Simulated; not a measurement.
# S2TbRb, PBE +U with spin-orbit coupling: a self-consistent calculation at fixed positions

Program: an electronic-structure code (development build), plane waves with its own PAW datasets. The cell is a known structure type with other elements put in, then strained and with its atoms displaced. It was generated, and needn't be a real material.

## Input

Lengths are in Å, energies in eV and positions fractional. Keys for the starting density, mixing and convergence are left out.

```yaml
crystal:
  lattice:
    - [2.092338, 3.624166, -0.000108]
    - [-2.092619, 3.624328, 5.3e-05]
    - [-0.000206, -2.416223, 7.812069]
  atoms:
    - { symbol: S, position: [0.183113, 0.224875, 0.712138] }
    - { symbol: S, position: [0.751213, 0.793511, 0.331899] }
    - { symbol: Tb, position: [0.514425, 0.457886, 0.494292], spin: 6, spin_axis: [-3.0e-05, -0.29548, 0.95535] }
    - { symbol: Rb, position: [0.979578, 0.023377, 0.993465] }
kpoints:
  mp_grid: { grid: [5, 5, 3], shift: [0.0, 0.0, 0.0] }
magnetization:
  noncollinear: true
  spin_orbit: true
scf:
  occupations: { method: gaussian, width: 0.0241 }
hamiltonian:
  pseudopotentials: { kind: paw_fr }
  xc: pbe
  hubbard:
    projectors: all-electron-ortho-atomic
    sites: [{ species: Tb, l: f, u_eff: 4.32 }]
basis:
  ecutwfc: 420
```

## Result

- Free energy: -15033.4609 eV per cell, -3758.3652 eV per atom (its zero depends on the PAW datasets)
- Energy extrapolated to zero smearing: -15033.4609 eV per cell
- Valence electrons: 40
- k-points at the start of the run: 75
- Spin: spinor wavefunctions
- Total spin moment of the cell: about (4.9, -3.3, -0.4) μB

Electrons near each atom are the smooth valence density's integral over a sphere (radii in Å: S 1.32, Tb 1.40, Rb 1.40). The spheres may overlap, only waves up to 11 Å⁻¹ are summed, and the values aren't ionic charges. The spin moments are the program's own, under a smooth weight round each atom that overlaps its neighbours', so an atom can show some of a neighbour's spin and they needn't add up to the total.

| Atom | Electrons | Spin moment (x, y, z), μB |
|---|---|---|
| S 1 | 5.31 | -0.01, 0.01, 0.00 |
| S 2 | 5.41 | 0.00, 0.00, 0.00 |
| Tb 3 | 16.63 | 4.72, -3.18, -0.36 |
| Rb 4 | 7.47 | 0.00, 0.00, 0.00 |

Eigenvalues of the Hubbard occupation matrices (spin and orbital together):

- Tb 3 4f: 0.00 0.01 0.01 0.01 0.02 0.03 0.99 0.99 0.99 1.00 1.00 1.00 1.00 1.00

Long-wave Fourier components of the smooth valence density, as its integral over the cell times exp(-iG·r), in electrons:

| h k l | d, Å | Re | Im |
|---|---|---|---|
| 0 0 1 | 7.812 | -13.4 | 0.33 |
| 0 0 2 | 3.906 | 13.5 | 2.96 |
| 0 1 0 | 3.582 | -5.87 | -4.21 |
| 1 1 -1 | 3.582 | -8.05 | -2.18 |
| 1 0 0 | 3.582 | -6.30 | 2.15 |
| 0 1 -1 | 3.462 | 10.5 | 1.45 |
| 1 0 -1 | 3.462 | 11.2 | -3.44 |
| 1 1 0 | 3.462 | 11.3 | 1.19 |
| 0 1 1 | 3.082 | 20.1 | 2.04 |
| 1 1 -2 | 3.082 | 20.9 | 3.01 |
| 1 0 1 | 3.082 | 20.6 | 0.40 |
| 1 0 -2 | 2.867 | -4.78 | 3.21 |
| 0 1 -2 | 2.867 | -4.58 | -2.48 |
| 1 1 1 | 2.867 | -3.35 | -2.19 |

This state isn't known to be the ground state. An open f shell has many self-consistent states, and a run often ends in a higher one.
